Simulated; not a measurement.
# Br6Cr2Cs2, PBEsol with spin-orbit coupling: a self-consistent calculation at fixed positions

Program: an electronic-structure code (development build), plane waves with its own PAW datasets. The cell matches entry 2107039 of the Crystallography Open Database, at 1.034 times its volume per atom.

## Input

Lengths are in Å, energies in eV and positions fractional. Keys for the starting density, mixing and convergence are left out.

```yaml
crystal:
  lattice:
    - [3.837098, 6.646048, 0.0]
    - [-3.837098, 6.646048, 0.0]
    - [0.0, 0.0, 6.579905]
  atoms:
    - { symbol: Br, position: [0.1614, 0.6772, 0.2715] }
    - { symbol: Br, position: [0.3228, 0.8386, 0.7715] }
    - { symbol: Br, position: [0.1614, 0.1614, 0.2715] }
    - { symbol: Br, position: [0.8386, 0.3228, 0.7715] }
    - { symbol: Br, position: [0.6772, 0.1614, 0.2715] }
    - { symbol: Br, position: [0.8386, 0.8386, 0.7715] }
    - { symbol: Cr, position: [0.0, 0.0, 0.9954] }
    - { symbol: Cr, position: [0.0, 0.0, 0.4954] }
    - { symbol: Cs, position: [0.3333, 0.3334, 0.75] }
    - { symbol: Cs, position: [0.6666, 0.6667, 0.25] }
kpoints:
  mp_grid: { grid: [3, 3, 3], shift: [0.0, 0.0, 0.5] }
magnetization:
  noncollinear: true
  spin_orbit: true
scf:
  occupations: { method: fermi_dirac }
hamiltonian:
  pseudopotentials: { kind: paw_fr }
  xc: pbesol
basis:
  ecutwfc: 420
```

## Result

- Free energy: -34306.6463 eV per cell, -3430.6646 eV per atom (its zero depends on the PAW datasets)
- Energy extrapolated to zero smearing: -34306.3674 eV per cell
- Valence electrons: 88
- k-points at the start of the run: 10
- Spin: spinor wavefunctions, with every site's spin moment under 0.01 μB

Electrons near each atom are the smooth valence density's integral over a sphere (radii in Å: Br 1.40, Cr 1.40, Cs 1.40). The spheres may overlap, only waves up to 11 Å⁻¹ are summed, and the values aren't ionic charges.

| Atom | Electrons |
|---|---|
| Br 1 | 6.05 |
| Br 2 | 6.05 |
| Br 3 | 6.05 |
| Br 4 | 6.05 |
| Br 5 | 6.05 |
| Br 6 | 6.05 |
| Cr 7 | 12.93 |
| Cr 8 | 12.93 |
| Cs 9 | 6.67 |
| Cs 10 | 6.67 |

Long-wave Fourier components of the smooth valence density, as the integral over the cell of the density times exp(-iG·r), in electrons:

| h k l | d, Å | Re | Im |
|---|---|---|---|
| 0 1 0 | 6.646 | 25.7 | 0.00 |
| 1 0 0 | 6.646 | 25.7 | 0.00 |
| 1 1 0 | 6.646 | 25.7 | 0.00 |
| 0 1 1 | 4.676 | 1.70 | 1.07 |
| 0 1 -1 | 4.676 | -1.70 | 1.08 |
| 1 0 1 | 4.676 | 1.70 | 1.08 |
| 1 0 -1 | 4.676 | -1.70 | 1.07 |
| 1 1 1 | 4.676 | -1.70 | -1.08 |
| 1 1 -1 | 4.676 | 1.70 | -1.08 |
| 1 -1 0 | 3.837 | 21.9 | 0.01 |
| 1 2 0 | 3.837 | 21.9 | 0.00 |
| 2 1 0 | 3.837 | 21.9 | 0.00 |
| 0 2 0 | 3.323 | 6.13 | 0.00 |
| 2 0 0 | 3.323 | 6.13 | 0.00 |

A later search on this cell and these settings reached a state 354 meV per atom lower, so the state above isn't the ground state.
